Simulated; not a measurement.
# Pa2, PBE +U: a self-consistent calculation at fixed positions

Program: an electronic-structure code (development build), plane waves with its own PAW datasets. The cell is strained, with displaced atoms. It was generated, and needn't be a real material.

## Input

Lengths are in Å, energies in eV and positions fractional. Keys for the starting density, mixing and convergence are left out.

```yaml
crystal:
  lattice:
    - [-3.917982, 0.004613, 3.246424]
    - [1.960603, -1.969775, 1.62237]
    - [1.954718, 1.962617, 1.620828]
  atoms:
    - { symbol: Pa, position: [0.998932, 0.993226, 0.99662] }
    - { symbol: Pa, position: [0.484607, 0.510975, 0.523106] }
kpoints:
  mp_grid: { grid: [4, 6, 6], shift: [0.0, 0.0, 0.0] }
magnetization:
  spin_polarized: false
scf:
  occupations: { method: fermi_dirac, width: 0.0445 }
  lower_state_search: "off"
hamiltonian:
  pseudopotentials: { kind: paw }
  xc: pbe
  hubbard:
    projectors: all-electron-ortho-atomic
    sites: [{ species: Pa, l: f, u_eff: 3.91 }]
basis:
  ecutwfc: 420
```

## Result

- Free energy: -27290.9719 eV per cell, -13645.4860 eV per atom (its zero depends on the PAW datasets)
- Energy extrapolated to zero smearing: -27290.9651 eV per cell
- Valence electrons: 26
- k-points at the start of the run: 76
- Spin: not polarised

Electrons near each atom are the smooth valence density's integral over a sphere (radii in Å: Pa 1.40). The spheres may overlap, only waves up to 11 Å⁻¹ are summed, and the values aren't ionic charges.

| Atom | Electrons |
|---|---|
| Pa 1 | 9.93 |
| Pa 2 | 9.93 |

Eigenvalues of the Hubbard occupation matrices (for one spin):

- Pa 1 5f: 0.03 0.04 0.05 0.06 0.06 0.16 0.16
- Pa 2 5f: 0.03 0.04 0.05 0.06 0.06 0.16 0.16

Long-wave Fourier components of the smooth valence density, as its integral over the cell times exp(-iG·r), in electrons:

| h k l | d, Å | Re | Im |
|---|---|---|---|
| 1 0 0 | 4.999 | 0.04 | -0.80 |
| 0 1 0 | 3.094 | 0.01 | 0.54 |
| 0 0 1 | 3.086 | 0.05 | 0.80 |
| 1 -1 0 | 2.779 | 7.77 | 0.51 |
| 1 0 -1 | 2.771 | 7.65 | 0.87 |
| 1 1 0 | 2.504 | 6.00 | 0.23 |
| 1 0 1 | 2.502 | 5.98 | -0.06 |
| 2 0 0 | 2.500 | 5.93 | 0.61 |
| 0 1 1 | 2.498 | 5.88 | -0.44 |
| 1 -1 -1 | 2.422 | 0.13 | -1.01 |
| 1 1 1 | 2.085 | 0.01 | 0.30 |
| 2 -1 0 | 2.065 | 0.06 | -0.49 |
| 2 0 -1 | 2.061 | 0.10 | -0.57 |
| 0 1 -1 | 1.966 | 2.72 | 0.13 |

This state isn't known to be the ground state.
